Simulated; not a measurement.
# NbCs2Br6, PBE +U with spin-orbit coupling: a self-consistent calculation at fixed positions

Program: an electronic-structure code (development build), plane waves with its own PAW datasets. The cell is a known structure type with other elements put in, at an estimated volume. It was generated, and needn't be a real material.

## Input

Lengths are in Å, energies in eV and positions fractional. Keys for the starting density, mixing and convergence are left out.

```yaml
crystal:
  lattice:
    - [0.0, 5.67683854, 5.67683854]
    - [5.67683854, 0.0, 5.67683854]
    - [5.67683854, 5.67683854, 0.0]
  atoms:
    - { symbol: Nb, position: [0.0, 0.0, 0.0] }
    - { symbol: Cs, position: [0.25, 0.25, 0.25] }
    - { symbol: Cs, position: [0.75, 0.75, 0.75] }
    - { symbol: Br, position: [0.771556205, 0.228443795, 0.228443795] }
    - { symbol: Br, position: [0.228443795, 0.771556205, 0.771556205] }
    - { symbol: Br, position: [0.228443795, 0.771556205, 0.228443795] }
    - { symbol: Br, position: [0.771556205, 0.228443795, 0.771556205] }
    - { symbol: Br, position: [0.228443795, 0.228443795, 0.771556205] }
    - { symbol: Br, position: [0.771556205, 0.771556205, 0.228443795] }
kpoints:
  mp_grid: { grid: [3, 3, 3], shift: [0.0, 0.0, 0.0] }
magnetization:
  noncollinear: true
  spin_orbit: true
scf:
  occupations: { method: gaussian, width: 0.0955 }
hamiltonian:
  pseudopotentials: { kind: paw_fr }
  xc: pbe
  hubbard:
    projectors: all-electron-ortho-atomic
    sites: [{ species: Nb, l: d, u: 3.01, j: 0.44 }]
basis:
  ecutwfc: 420
```

## Result

- Free energy: -32613.9918 eV per cell, -3623.7769 eV per atom (its zero depends on the PAW datasets)
- Energy extrapolated to zero smearing: -32613.9671 eV per cell
- Valence electrons: 73
- k-points at the start of the run: 14 (the crystal's symmetry wasn't imposed)
- Spin: spinor wavefunctions, with every site's spin moment under 0.01 μB

Electrons near each atom are the smooth valence density's integral over a sphere (radii in Å: Nb 1.40, Cs 1.40, Br 1.40). The spheres may overlap, only waves up to 11 Å⁻¹ are summed, and the values aren't ionic charges.

| Atom | Electrons |
|---|---|
| Nb 1 | 11.09 |
| Cs 2 | 6.67 |
| Cs 3 | 6.67 |
| Br 4 | 6.10 |
| Br 5 | 6.10 |
| Br 6 | 6.10 |
| Br 7 | 6.10 |
| Br 8 | 6.10 |
| Br 9 | 6.10 |

Eigenvalues of the Hubbard occupation matrices (spin and orbital together):

- Nb 1 4d: 0.20 0.20 0.21 0.21 0.38 0.38 0.40 0.40 0.64 0.64

Long-wave Fourier components of the smooth valence density, as its integral over the cell times exp(-iG·r), in electrons:

| h k l | d, Å | Re | Im |
|---|---|---|---|
| 1 1 1 | 6.555 | 15.7 | 0.00 |
| 0 1 0 | 6.555 | 15.7 | 0.00 |
| 1 0 0 | 6.555 | 15.7 | 0.00 |
| 0 0 1 | 6.555 | 15.7 | 0.00 |
| 0 1 1 | 5.677 | 9.24 | 0.00 |
| 1 0 1 | 5.677 | 9.27 | 0.00 |
| 1 1 0 | 5.677 | 9.24 | 0.00 |
| 1 1 2 | 4.014 | 9.85 | 0.00 |
| 1 -1 0 | 4.014 | 9.85 | 0.00 |
| 0 1 -1 | 4.014 | 9.85 | 0.00 |
| 1 0 -1 | 4.014 | 9.85 | 0.00 |
| 1 2 1 | 4.014 | 9.85 | 0.00 |
| 2 1 1 | 4.014 | 9.85 | 0.00 |
| 0 2 1 | 3.423 | 6.60 | 0.00 |

A later search on this cell and these settings reached a state 72 meV per atom lower, so the state above isn't the ground state.
